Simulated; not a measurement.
# Si2Mn2Cs, a composed functional: a self-consistent calculation at fixed positions

Program: an electronic-structure code (development build), plane waves with its own PAW datasets. The cell is a known structure type with other elements put in, then strained and with its atoms displaced. It was generated, and needn't be a real material.

## Input

Lengths are in Å, energies in eV and positions fractional. Keys for the starting density, mixing and convergence are left out.

```yaml
crystal:
  lattice:
    - [0.007476, 4.138328, -0.014251]
    - [4.283115, 0.007476, -0.05153]
    - [2.213956, 2.091891, -5.654857]
  atoms:
    - { symbol: Si, position: [0.338854, 0.352462, 0.27234] }
    - { symbol: Si, position: [0.677288, 0.659958, 0.74332] }
    - { symbol: Mn, position: [0.788126, 0.207482, 0.487789] }
    - { symbol: Mn, position: [0.268185, 0.683913, 0.494794] }
    - { symbol: Cs, position: [0.094212, 0.024061, 0.969548] }
kpoints:
  mp_grid: { grid: [5, 5, 3], shift: [0.0, 0.0, 0.0] }
magnetization:
  spin_polarized: false
scf:
  occupations: { method: fermi_dirac }
  lower_state_search: "off"
hamiltonian:
  pseudopotentials: { kind: paw }
  xc: { exchange: r2scan, correlation: pbesol }
basis:
  ecutwfc: 500
```

## Result

- Free energy: -14789.1800 eV per cell, -2957.8360 eV per atom (its zero depends on the PAW datasets)
- Energy extrapolated to zero smearing: -14789.0641 eV per cell
- Valence electrons: 47
- k-points at the start of the run: 38
- Spin: not polarised

Electrons near each atom are the smooth valence density's integral over a sphere (radii in Å: Si 1.40, Mn 1.40, Cs 1.40). The spheres may overlap, only waves up to 11 Å⁻¹ are summed, and the values aren't ionic charges.

| Atom | Electrons |
|---|---|
| Si 1 | 3.57 |
| Si 2 | 3.42 |
| Mn 3 | 14.59 |
| Mn 4 | 14.45 |
| Cs 5 | 6.81 |

Long-wave Fourier components of the smooth valence density, as its integral over the cell times exp(-iG·r), in electrons:

| h k l | d, Å | Re | Im |
|---|---|---|---|
| 0 0 1 | 5.621 | -21.0 | -0.24 |
| 0 1 1 | 4.034 | 2.80 | 0.96 |
| 0 1 0 | 3.970 | 0.70 | -1.19 |
| 1 0 1 | 3.892 | 0.04 | -1.34 |
| 1 0 0 | 3.875 | 3.48 | -2.68 |
| 1 1 1 | 2.981 | -15.6 | -6.29 |
| 1 -1 0 | 2.971 | -13.2 | 9.07 |
| 0 1 2 | 2.854 | 3.47 | 0.06 |
| 0 0 2 | 2.810 | 20.4 | 3.30 |
| 1 0 2 | 2.787 | 4.04 | -0.71 |
| 0 1 -1 | 2.787 | 5.77 | -0.36 |
| 1 0 -1 | 2.768 | 1.66 | -1.34 |
| 1 1 2 | 2.657 | 20.8 | 4.32 |
| 1 -1 -1 | 2.639 | 17.5 | -11.7 |

This state isn't known to be the ground state.
